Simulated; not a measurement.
# Rb2Br6Re, r2SCAN: a self-consistent calculation at fixed positions

Program: an electronic-structure code (development build), plane waves with its own PAW datasets. The cell is a known structure type with other elements put in, then strained and with its atoms displaced. It was generated, and needn't be a real material.

## Input

Lengths are in Å, energies in eV and positions fractional. Keys for the starting density, mixing and convergence are left out.

```yaml
crystal:
  lattice:
    - [0.050754, 5.1091, 5.216502]
    - [5.268402, -0.084294, 5.35155]
    - [5.239354, 5.215099, -0.055246]
  atoms:
    - { symbol: Rb, position: [0.246911, 0.282014, 0.248428] }
    - { symbol: Rb, position: [0.695686, 0.767933, 0.767772] }
    - { symbol: Br, position: [0.788891, 0.213499, 0.216778] }
    - { symbol: Br, position: [0.296392, 0.73205, 0.209354] }
    - { symbol: Br, position: [0.340467, 0.715061, 0.741214] }
    - { symbol: Br, position: [0.808679, 0.21224, 0.745828] }
    - { symbol: Br, position: [0.192287, 0.259518, 0.795927] }
    - { symbol: Br, position: [0.792591, 0.732357, 0.221292] }
    - { symbol: Re, position: [0.986948, 0.94491, 0.037802] }
kpoints:
  mp_grid: { grid: [3, 3, 3], shift: [0.5, 0.5, 0.0] }
magnetization:
  spin_polarized: false
scf:
  occupations: { method: cold, width: 0.1831 }
  lower_state_search: "off"
hamiltonian:
  pseudopotentials: { kind: paw }
  xc: r2scan
basis:
  ecutwfc: 500
```

## Result

- Free energy: -34201.3648 eV per cell, -3800.1516 eV per atom (its zero depends on the PAW datasets)
- Energy extrapolated to zero smearing: -34201.3409 eV per cell
- Valence electrons: 75
- k-points at the start of the run: 14
- Spin: not polarised

Electrons near each atom are the smooth valence density's integral over a sphere (radii in Å: Rb 1.40, Br 1.40, Re 1.40). The spheres may overlap, only waves up to 11 Å⁻¹ are summed, and the values aren't ionic charges.

| Atom | Electrons |
|---|---|
| Rb 1 | 7.45 |
| Rb 2 | 7.49 |
| Br 3 | 6.21 |
| Br 4 | 6.13 |
| Br 5 | 6.09 |
| Br 6 | 6.13 |
| Br 7 | 6.11 |
| Br 8 | 6.40 |
| Re 9 | 13.72 |

Long-wave Fourier components of the smooth valence density, as its integral over the cell times exp(-iG·r), in electrons:

| h k l | d, Å | Re | Im |
|---|---|---|---|
| 0 1 0 | 6.153 | 11.1 | 4.38 |
| 0 0 1 | 6.109 | 17.9 | -2.52 |
| 1 1 1 | 6.024 | 18.1 | 2.00 |
| 1 0 0 | 5.947 | 12.4 | 1.07 |
| 1 1 0 | 5.309 | 8.47 | 0.44 |
| 0 1 1 | 5.228 | 8.92 | 3.27 |
| 1 0 1 | 5.202 | 8.76 | -4.44 |
| 0 1 -1 | 3.784 | 10.8 | 4.27 |
| 1 2 1 | 3.754 | 10.8 | 2.80 |
| 1 0 -1 | 3.697 | 12.8 | 5.33 |
| 1 1 2 | 3.696 | 12.7 | -3.17 |
| 1 -1 0 | 3.679 | 13.2 | 9.45 |
| 2 1 1 | 3.650 | 10.8 | 3.18 |
| 1 2 0 | 3.236 | 9.31 | 5.98 |

This state isn't known to be the ground state.
